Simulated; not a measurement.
# Au4Yb4Mg4, a composed functional +U: a self-consistent calculation at fixed positions

Program: an electronic-structure code (development build), plane waves with its own PAW datasets. The cell matches entry 1510232 of the Crystallography Open Database, at 1.038 times its volume per atom.

## Input

Lengths are in Å, energies in eV and positions fractional. Keys for the starting density, mixing and convergence are left out.

```yaml
crystal:
  lattice:
    - [7.476699, 0.0, 0.0]
    - [0.0, 4.416761, 0.0]
    - [0.0, 0.0, 8.754542]
  atoms:
    - { symbol: Au, position: [0.2653, 0.25, 0.37258] }
    - { symbol: Au, position: [0.2347, 0.75, 0.87258] }
    - { symbol: Au, position: [0.7653, 0.25, 0.12742] }
    - { symbol: Au, position: [0.7347, 0.75, 0.62742] }
    - { symbol: Yb, position: [0.03405, 0.25, 0.67447] }
    - { symbol: Yb, position: [0.46595, 0.75, 0.17447] }
    - { symbol: Yb, position: [0.53405, 0.25, 0.82553] }
    - { symbol: Yb, position: [0.96595, 0.75, 0.32553] }
    - { symbol: Mg, position: [0.1391, 0.25, 0.0618] }
    - { symbol: Mg, position: [0.3609, 0.75, 0.5618] }
    - { symbol: Mg, position: [0.6391, 0.25, 0.4382] }
    - { symbol: Mg, position: [0.8609, 0.75, 0.9382] }
kpoints:
  mp_grid: { grid: [3, 4, 2], shift: [0.0, 0.0, 0.0] }
magnetization:
  spin_polarized: false
scf:
  occupations: { method: fermi_dirac }
hamiltonian:
  pseudopotentials: { kind: paw }
  xc: { exchange: r2scan, correlation: pbe }
  hubbard:
    projectors: all-electron-ortho-atomic
    sites: [{ species: Yb, l: f, u_eff: 2.45 }]
basis:
  ecutwfc: 500
```

## Result

- Free energy: -115572.9195 eV per cell, -9631.0766 eV per atom (its zero depends on the PAW datasets)
- Energy extrapolated to zero smearing: -115572.7538 eV per cell
- Valence electrons: 212
- k-points at the start of the run: 12
- Spin: not polarised

Electrons near each atom are the smooth valence density's integral over a sphere (radii in Å: Au 1.40, Yb 1.40, Mg 1.40). The spheres may overlap, only waves up to 11 Å⁻¹ are summed, and the values aren't ionic charges.

| Atom | Electrons |
|---|---|
| Au 1 | 17.90 |
| Au 2 | 17.90 |
| Au 3 | 17.90 |
| Au 4 | 17.90 |
| Yb 5 | 22.00 |
| Yb 6 | 22.00 |
| Yb 7 | 22.00 |
| Yb 8 | 22.00 |
| Mg 9 | 8.93 |
| Mg 10 | 8.93 |
| Mg 11 | 8.93 |
| Mg 12 | 8.93 |

Eigenvalues of the Hubbard occupation matrices (for one spin):

- Yb 5 4f: 0.98 0.99 0.99 0.99 0.99 0.99 0.99
- Yb 6 4f: 0.98 0.99 0.99 0.99 0.99 0.99 0.99
- Yb 7 4f: 0.98 0.99 0.99 0.99 0.99 0.99 0.99
- Yb 8 4f: 0.98 0.99 0.99 0.99 0.99 0.99 0.99

Long-wave Fourier components of the smooth valence density, as its integral over the cell times exp(-iG·r), in electrons:

| h k l | d, Å | Re | Im |
|---|---|---|---|
| 1 0 1 | 5.686 | -12.3 | 0.00 |
| 1 0 -1 | 5.686 | -12.3 | 0.00 |
| 0 0 2 | 4.377 | -24.1 | 0.00 |
| 0 1 1 | 3.943 | 13.9 | 0.00 |
| 0 1 -1 | 3.943 | -13.9 | 0.00 |
| 1 0 2 | 3.777 | 25.9 | 0.00 |
| 1 0 -2 | 3.777 | -25.9 | 0.00 |
| 2 0 0 | 3.738 | 7.08 | 0.00 |
| 1 1 1 | 3.488 | 22.1 | 0.00 |
| 1 1 -1 | 3.488 | 22.1 | 0.00 |
| 1 -1 1 | 3.488 | -22.1 | 0.00 |
| 1 -1 -1 | 3.488 | -22.1 | 0.00 |
| 2 0 1 | 3.438 | 22.1 | 0.00 |
| 2 0 -1 | 3.438 | -22.1 | 0.00 |

This state isn't known to be the ground state.
